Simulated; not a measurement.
# NS2Cl6Sb, PBE: a self-consistent calculation at fixed positions

Program: an electronic-structure code (development build), plane waves with its own PAW datasets. The cell is disordered. It was generated, and needn't be a real material.

## Input

Lengths are in Å, energies in eV and positions fractional. Keys for the starting density, mixing and convergence are left out.

```yaml
crystal:
  lattice:
    - [7.020642, -0.10526, 0.561869]
    - [-0.57493, 5.441952, 0.798479]
    - [-0.237535, 1.604061, 7.105731]
  atoms:
    - { symbol: "N", position: [0.802754, 0.418419, 0.649413] }
    - { symbol: S, position: [0.104091, 0.801087, 0.507667] }
    - { symbol: S, position: [0.468572, 0.232906, 0.342836] }
    - { symbol: Cl, position: [0.49629, 0.676996, 0.595827] }
    - { symbol: Cl, position: [0.701841, 0.162321, 0.029172] }
    - { symbol: Sb, position: [0.161494, 0.216559, 0.042028] }
    - { symbol: Cl, position: [0.867524, 0.225218, 0.374371] }
    - { symbol: Cl, position: [0.461487, 0.726512, 0.987092] }
    - { symbol: Cl, position: [0.179548, 0.264757, 0.610416] }
    - { symbol: Cl, position: [0.892509, 0.738092, 0.969033] }
kpoints:
  mp_grid: { grid: [3, 4, 3], shift: [0.5, 0.0, 0.0] }
magnetization:
  spin_polarized: false
scf:
  occupations: { method: fermi_dirac }
  lower_state_search: "off"
hamiltonian:
  pseudopotentials: { kind: paw }
  xc: pbe
basis:
  ecutwfc: 420
```

## Result

- Free energy: -15138.8675 eV per cell, -1513.8867 eV per atom (its zero depends on the PAW datasets)
- Energy extrapolated to zero smearing: -15138.6859 eV per cell
- Valence electrons: 74
- k-points at the start of the run: 19
- Spin: not polarised

Electrons near each atom are the smooth valence density's integral over a sphere (radii in Å: N 1.02, S 1.32, Cl 1.28, Sb 1.40). The spheres may overlap, only waves up to 11 Å⁻¹ are summed, and the values aren't ionic charges.

| Atom | Electrons |
|---|---|
| N 1 | 4.02 |
| S 2 | 4.71 |
| S 3 | 4.71 |
| Cl 4 | 5.93 |
| Cl 5 | 5.94 |
| Sb 6 | 12.47 |
| Cl 7 | 5.95 |
| Cl 8 | 5.98 |
| Cl 9 | 5.98 |
| Cl 10 | 6.00 |

Long-wave Fourier components of the smooth valence density, as its integral over the cell times exp(-iG·r), in electrons:

| h k l | d, Å | Re | Im |
|---|---|---|---|
| 1 0 0 | 6.977 | 5.05 | -3.64 |
| 0 0 1 | 6.772 | 6.18 | -0.03 |
| 0 1 0 | 5.114 | 0.15 | -13.2 |
| 1 0 1 | 5.085 | 1.56 | -0.94 |
| 0 1 1 | 5.076 | -4.31 | -8.26 |
| 1 0 -1 | 4.661 | 1.60 | -0.50 |
| 1 -1 0 | 4.409 | 7.33 | 6.52 |
| 1 -1 -1 | 4.237 | 8.15 | 2.50 |
| 1 1 1 | 3.983 | -3.83 | -1.45 |
| 1 1 0 | 3.889 | -1.63 | -11.1 |
| 0 1 -1 | 3.507 | 13.1 | 3.82 |
| 2 0 0 | 3.489 | -1.06 | -3.46 |
| 0 1 2 | 3.471 | 0.36 | 5.50 |
| 0 0 2 | 3.386 | 22.3 | -8.58 |

This state isn't known to be the ground state.
